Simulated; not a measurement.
# In2Be2O6, a composed functional: a self-consistent calculation at fixed positions

Program: an electronic-structure code (development build), plane waves with its own PAW datasets. The cell is a known structure type with other elements put in, at an estimated volume. It was generated, and needn't be a real material.

## Input

Lengths are in Å, energies in eV and positions fractional. Keys for the starting density, mixing and convergence are left out.

```yaml
crystal:
  lattice:
    - [3.299726, 0.0, 0.0]
    - [-1.649863, 2.85765, 0.0]
    - [0.0, 0.0, 12.075192]
  atoms:
    - { symbol: In, position: [0.0, 0.0, 0.0] }
    - { symbol: In, position: [0.0, 0.0, 0.5] }
    - { symbol: Be, position: [0.66667, 0.33333, 0.25] }
    - { symbol: Be, position: [0.33333, 0.66667, 0.75] }
    - { symbol: O, position: [0.66667, 0.33333, 0.085] }
    - { symbol: O, position: [0.33333, 0.66667, 0.585] }
    - { symbol: O, position: [0.66667, 0.33333, 0.415] }
    - { symbol: O, position: [0.33333, 0.66667, 0.915] }
    - { symbol: O, position: [0.0, 0.0, 0.25] }
    - { symbol: O, position: [0.0, 0.0, 0.75] }
kpoints:
  mp_grid: { grid: [4, 4, 1], shift: [0, 0, 0] }
magnetization:
  spin_polarized: false
scf:
  occupations: { method: fermi_dirac }
hamiltonian:
  pseudopotentials: { kind: paw }
  xc: { exchange: pbe, correlation: pbe, exx: { coeff: 0.227 } }
basis:
  ecutwfc: 420
```

## Result

The hybrid ran on the mesh above. Its free energy and density were then corrected to a 6×6×2 mesh, by adding the change that a PBE run showed between the two meshes.

- Free energy: -14788.0917 eV per cell, -1478.8092 eV per atom (its zero depends on the PAW datasets)
- Valence electrons: 66
- k-points at the start of the run: 4
- Spin: not polarised

Electrons near each atom are the smooth valence density's integral over a sphere (radii in Å: In 1.40, Be 1.31, O 0.95). The spheres may overlap, only waves up to 11 Å⁻¹ are summed, and the values aren't ionic charges.

| Atom | Electrons |
|---|---|
| In 1 | 11.66 |
| In 2 | 11.66 |
| Be 3 | 2.05 |
| Be 4 | 2.05 |
| O 5 | 5.68 |
| O 6 | 5.68 |
| O 7 | 5.68 |
| O 8 | 5.68 |
| O 9 | 5.51 |
| O 10 | 5.51 |

Long-wave Fourier components of the smooth valence density, as its integral over the cell times exp(-iG·r), in electrons:

| h k l | d, Å | Re | Im |
|---|---|---|---|
| 0 0 2 | 6.038 | 18.9 | 0.00 |
| 0 0 4 | 3.019 | 15.2 | 0.00 |
| 0 1 0 | 2.858 | 13.9 | 0.00 |
| 1 0 0 | 2.858 | 13.9 | 0.00 |
| 1 -1 0 | 2.858 | 13.9 | 0.00 |
| 0 1 1 | 2.781 | -8.12 | 0.00 |
| 0 1 -1 | 2.781 | 8.12 | 0.00 |
| 1 0 1 | 2.781 | 8.12 | 0.00 |
| 1 0 -1 | 2.781 | -8.12 | 0.00 |
| 1 -1 1 | 2.781 | -8.12 | 0.00 |
| 1 -1 -1 | 2.781 | 8.12 | 0.00 |
| 0 1 2 | 2.583 | 1.58 | 0.00 |
| 0 1 -2 | 2.583 | 1.58 | 0.00 |
| 1 0 2 | 2.583 | 1.58 | 0.00 |

This state isn't known to be the ground state.
